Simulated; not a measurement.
# Mn3Sn8Cd2, PBE +U: a self-consistent calculation at fixed positions

Program: an electronic-structure code (development build), plane waves with its own PAW datasets. The cell is a known structure type with other elements put in, then strained and with its atoms displaced. It was generated, and needn't be a real material.

## Input

Lengths are in Å, energies in eV and positions fractional. Keys for the starting density, mixing and convergence are left out.

```yaml
crystal:
  lattice:
    - [0.05862, 7.33835, 0.072932]
    - [6.301329, -3.614642, -0.043496]
    - [1.935997, -0.041752, -5.64997]
  atoms:
    - { symbol: Mn, position: [0.246824, 0.987559, 0.003401] }
    - { symbol: Mn, position: [0.746926, 0.013938, 0.990524] }
    - { symbol: Sn, position: [0.08492, 0.164478, 0.087363] }
    - { symbol: Sn, position: [0.915012, 0.832614, 0.900037] }
    - { symbol: Mn, position: [0.014382, 0.001645, 0.506737] }
    - { symbol: Sn, position: [0.328946, 0.193661, 0.586097] }
    - { symbol: Sn, position: [0.147582, 0.80938, 0.389155] }
    - { symbol: Sn, position: [0.671241, 0.82225, 0.398717] }
    - { symbol: Sn, position: [0.864643, 0.201108, 0.59986] }
    - { symbol: Cd, position: [0.709273, 0.43686, 0.340453] }
    - { symbol: Cd, position: [0.286168, 0.558206, 0.667571] }
    - { symbol: Sn, position: [0.584767, 0.185057, 0.074832] }
    - { symbol: Sn, position: [0.401748, 0.807211, 0.928212] }
kpoints:
  mp_grid: { grid: [3, 3, 3], shift: [0.0, 0.5, 0.0] }
magnetization:
  spin_polarized: false
scf:
  occupations: { method: fermi_dirac, width: 0.0231 }
  lower_state_search: "off"
hamiltonian:
  pseudopotentials: { kind: paw }
  xc: pbe
  hubbard:
    projectors: all-electron-ortho-atomic
    sites: [{ species: Mn, l: d, u: 6.89, j: 0.91 }]
basis:
  ecutwfc: 420
```

## Result

- Free energy: -76364.0572 eV per cell, -5874.1582 eV per atom (its zero depends on the PAW datasets)
- Energy extrapolated to zero smearing: -76364.0519 eV per cell
- Valence electrons: 197
- k-points at the start of the run: 14
- Spin: not polarised

Electrons near each atom are the smooth valence density's integral over a sphere (radii in Å: Mn 1.40, Sn 1.40, Cd 1.40). The spheres may overlap, only waves up to 11 Å⁻¹ are summed, and the values aren't ionic charges.

| Atom | Electrons |
|---|---|
| Mn 1 | 16.08 |
| Mn 2 | 15.95 |
| Sn 3 | 12.82 |
| Sn 4 | 12.85 |
| Mn 5 | 15.95 |
| Sn 6 | 12.74 |
| Sn 7 | 12.73 |
| Sn 8 | 12.59 |
| Sn 9 | 12.66 |
| Cd 10 | 19.01 |
| Cd 11 | 19.02 |
| Sn 12 | 12.72 |
| Sn 13 | 12.70 |

Eigenvalues of the Hubbard occupation matrices (for one spin):

- Mn 1 3d: 0.17 0.64 0.72 0.85 0.88
- Mn 2 3d: 0.15 0.64 0.71 0.85 0.89
- Mn 5 3d: 0.16 0.59 0.73 0.85 0.90

Long-wave Fourier components of the smooth valence density, as its integral over the cell times exp(-iG·r), in electrons:

| h k l | d, Å | Re | Im |
|---|---|---|---|
| 1 0 0 | 6.318 | 9.39 | -2.79 |
| 1 -1 0 | 6.194 | 10.1 | -0.89 |
| 0 1 0 | 5.985 | 45.9 | -1.19 |
| 0 0 1 | 5.647 | -2.18 | 0.55 |
| 0 1 1 | 4.999 | 26.7 | 0.92 |
| 1 -1 -1 | 4.622 | 15.8 | -0.39 |
| 1 0 1 | 4.576 | 14.3 | 2.30 |
| 1 0 -1 | 3.921 | -35.3 | -1.98 |
| 1 -1 1 | 3.834 | -42.5 | 2.18 |
| 2 -1 0 | 3.668 | 18.5 | -1.75 |
| 0 1 -1 | 3.568 | 34.9 | 2.60 |
| 1 1 0 | 3.539 | 33.2 | -0.71 |
| 1 -2 0 | 3.473 | 26.5 | 0.07 |
| 1 1 1 | 3.465 | -34.4 | 1.99 |

This state isn't known to be the ground state.
